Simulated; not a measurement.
# BiBa2Sb2, r2SCAN: a self-consistent calculation at fixed positions

Program: an electronic-structure code (development build), plane waves with its own PAW datasets. The cell is strained, with displaced atoms. It was generated, and needn't be a real material.

## Input

Lengths are in Å, energies in eV and positions fractional. Keys for the starting density, mixing and convergence are left out.

```yaml
crystal:
  lattice:
    - [-2.500772, 3.94953, 5.088404]
    - [4.862993, 0.02603, -0.087426]
    - [2.542439, 3.854347, -4.994277]
  atoms:
    - { symbol: Bi, position: [0.994693, 0.019122, 0.005564] }
    - { symbol: Ba, position: [0.702185, 0.23514, 0.275747] }
    - { symbol: Ba, position: [0.285035, 0.809744, 0.715247] }
    - { symbol: Sb, position: [0.67221, 0.484988, 0.723867] }
    - { symbol: Sb, position: [0.292285, 0.505689, 0.284918] }
kpoints:
  mp_grid: { grid: [3, 4, 3], shift: [0.0, 0.0, 0.5] }
magnetization:
  spin_polarized: false
scf:
  occupations: { method: fermi_dirac, width: 0.0849 }
  lower_state_search: "off"
hamiltonian:
  pseudopotentials: { kind: paw }
  xc: r2scan
basis:
  ecutwfc: 500
```

## Result

- Free energy: -37343.0176 eV per cell, -7468.6035 eV per atom (its zero depends on the PAW datasets)
- Energy extrapolated to zero smearing: -37342.9795 eV per cell
- Valence electrons: 65
- k-points at the start of the run: 19
- Spin: not polarised

Electrons near each atom are the smooth valence density's integral over a sphere (radii in Å: Bi 1.40, Ba 1.40, Sb 1.40). The spheres may overlap, only waves up to 11 Å⁻¹ are summed, and the values aren't ionic charges.

| Atom | Electrons |
|---|---|
| Bi 1 | 12.78 |
| Ba 2 | 7.35 |
| Ba 3 | 7.35 |
| Sb 4 | 13.11 |
| Sb 5 | 13.11 |

Long-wave Fourier components of the smooth valence density, as its integral over the cell times exp(-iG·r), in electrons:

| h k l | d, Å | Re | Im |
|---|---|---|---|
| 1 0 0 | 6.223 | -0.73 | -0.80 |
| 0 0 1 | 6.077 | 4.90 | -0.36 |
| 1 0 -1 | 4.994 | 23.7 | 3.97 |
| 1 -1 -1 | 4.434 | -9.63 | -0.09 |
| 0 1 0 | 4.309 | -9.48 | -2.32 |
| 0 1 1 | 4.146 | 5.45 | -0.39 |
| 1 -1 0 | 4.104 | 6.74 | 0.24 |
| 1 0 1 | 3.901 | 1.84 | -0.87 |
| 2 -1 -1 | 3.241 | 23.9 | 5.17 |
| 1 -1 -2 | 3.219 | 16.6 | 2.91 |
| 1 1 0 | 3.163 | 22.6 | -0.24 |
| 2 0 0 | 3.111 | -11.2 | -2.93 |
| 0 1 -1 | 3.106 | 16.9 | -1.65 |
| 2 0 -1 | 3.090 | 3.32 | -1.31 |

This state isn't known to be the ground state.
